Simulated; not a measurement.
# RbZnF4, r2SCANh: a self-consistent calculation at fixed positions

Program: an electronic-structure code (development build), plane waves with its own PAW datasets. The cell is a known structure type with other elements put in, at an estimated volume. It was generated, and needn't be a real material.

## Input

Lengths are in Å, energies in eV and positions fractional. Keys for the starting density, mixing and convergence are left out.

```yaml
crystal:
  lattice:
    - [3.605443, 0.0, 0.0]
    - [0.0, 3.605443, 0.0]
    - [0.0, 0.0, 6.214477]
  atoms:
    - { symbol: Rb, position: [0.5, 0.5, 0.5] }
    - { symbol: Zn, position: [0.0, 0.0, 0.0] }
    - { symbol: F, position: [0.5, 0.0, 0.0] }
    - { symbol: F, position: [0.0, 0.5, 0.0] }
    - { symbol: F, position: [0.0, 0.0, 0.277] }
    - { symbol: F, position: [0.0, 0.0, 0.723] }
kpoints:
  mp_grid: { grid: [3, 3, 2], shift: [0, 0, 0] }
magnetization:
  spin_polarized: false
scf:
  occupations: { method: fermi_dirac }
hamiltonian:
  pseudopotentials: { kind: paw }
  xc: r2scanh
basis:
  ecutwfc: 500
```

## Result

The hybrid ran on the mesh above. Its free energy and density were then corrected to a 5×5×3 mesh, by adding the change that an r2SCAN run showed between the two meshes.

- Free energy: -9842.1891 eV per cell, -1640.3649 eV per atom (its zero depends on the PAW datasets)
- Valence electrons: 49
- k-points at the start of the run: 6
- Spin: not polarised

Electrons near each atom are the smooth valence density's integral over a sphere (radii in Å: Rb 1.40, Zn 1.40, F 0.96). The spheres may overlap, only waves up to 11 Å⁻¹ are summed, and the values aren't ionic charges.

| Atom | Electrons |
|---|---|
| Rb 1 | 7.44 |
| Zn 2 | 14.24 |
| F 3 | 6.83 |
| F 4 | 6.83 |
| F 5 | 6.78 |
| F 6 | 6.78 |

Long-wave Fourier components of the smooth valence density, as its integral over the cell times exp(-iG·r), in electrons:

| h k l | d, Å | Re | Im |
|---|---|---|---|
| 0 0 1 | 6.215 | 14.6 | 0.00 |
| 0 1 0 | 3.605 | 15.8 | 0.00 |
| 1 0 0 | 3.605 | 15.8 | 0.00 |
| 0 1 1 | 3.119 | 10.9 | 0.00 |
| 0 1 -1 | 3.119 | 10.9 | 0.00 |
| 1 0 1 | 3.119 | 10.9 | 0.00 |
| 1 0 -1 | 3.119 | 10.9 | 0.00 |
| 0 0 2 | 3.107 | 13.4 | 0.00 |
| 1 1 0 | 2.549 | 10.8 | 0.00 |
| 1 -1 0 | 2.549 | 10.8 | 0.00 |
| 1 1 1 | 2.359 | -6.61 | 0.00 |
| 1 1 -1 | 2.359 | -6.61 | 0.00 |
| 1 -1 1 | 2.359 | -6.61 | 0.00 |
| 1 -1 -1 | 2.359 | -6.61 | 0.00 |

This state isn't known to be the ground state.
